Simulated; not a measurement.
# Cd4S4Se, PBE: a self-consistent calculation at fixed positions

Program: an electronic-structure code (development build), plane waves with its own PAW datasets. The cell is a crystal's, with a point defect. It was generated, and needn't be a real material.

## Input

Lengths are in Å, energies in eV and positions fractional. Keys for the starting density, mixing and convergence are left out.

```yaml
crystal:
  lattice:
    - [-3.036754, 5.915562, 2.996638]
    - [3.004354, -3.010418, 6.06615]
    - [3.045813, 2.980223, -0.035826]
  atoms:
    - { symbol: Cd, position: [0.028572, 0.012659, 0.98334] }
    - { symbol: Cd, position: [0.002631, 0.497664, 0.495264] }
    - { symbol: Cd, position: [0.471731, 0.747275, 0.775586] }
    - { symbol: Cd, position: [0.503095, 0.254331, 0.22719] }
    - { symbol: S, position: [0.133144, 0.189515, 0.421958] }
    - { symbol: S, position: [0.125567, 0.708671, 0.94113] }
    - { symbol: S, position: [0.614425, 0.956969, 0.212239] }
    - { symbol: S, position: [0.610863, 0.445898, 0.701485] }
    - { symbol: Se, position: [0.765675, 0.142391, 0.656176] }
kpoints:
  mp_grid: { grid: [3, 3, 5], shift: [0.5, 0.5, 0.0] }
magnetization:
  spin_polarized: false
scf:
  occupations: { method: fermi_dirac }
hamiltonian:
  pseudopotentials: { kind: paw }
  xc: pbe
total_charge: -2
basis:
  ecutwfc: 420
```

## Result

- Free energy: -42077.7854 eV per cell, -4675.3095 eV per atom (its zero depends on the PAW datasets)
- Energy extrapolated to zero smearing: -42077.7332 eV per cell
- Valence electrons: 122
- k-points at the start of the run: 23
- Spin: not polarised

Electrons near each atom are the smooth valence density's integral over a sphere (radii in Å: Cd 1.40, S 1.32, Se 1.40). The spheres may overlap, only waves up to 11 Å⁻¹ are summed, and the values aren't ionic charges.

| Atom | Electrons |
|---|---|
| Cd 1 | 18.83 |
| Cd 2 | 18.74 |
| Cd 3 | 18.88 |
| Cd 4 | 18.89 |
| S 5 | 5.48 |
| S 6 | 5.45 |
| S 7 | 5.42 |
| S 8 | 5.42 |
| Se 9 | 15.23 |

Long-wave Fourier components of the smooth valence density, as its integral over the cell times exp(-iG·r), in electrons:

| h k l | d, Å | Re | Im |
|---|---|---|---|
| 0 1 0 | 7.304 | 9.18 | -13.5 |
| 1 0 0 | 6.931 | 0.55 | 7.54 |
| 1 -1 0 | 5.510 | -12.7 | 7.69 |
| 1 1 0 | 4.653 | 15.1 | 3.56 |
| 0 0 1 | 4.104 | -2.52 | 11.4 |
| 1 0 1 | 4.041 | -12.8 | -7.92 |
| 0 2 0 | 3.652 | -2.75 | -13.7 |
| 0 1 1 | 3.647 | 2.92 | 12.3 |
| 1 -1 1 | 3.620 | -1.92 | -14.3 |
| 0 1 -1 | 3.512 | 46.9 | 9.50 |
| 1 -2 0 | 3.481 | 44.3 | 13.1 |
| 2 0 0 | 3.465 | 45.7 | -11.7 |
| 1 1 1 | 3.457 | 48.7 | 17.8 |
| 2 -1 0 | 3.357 | -4.89 | -10.7 |

This state isn't known to be the ground state.
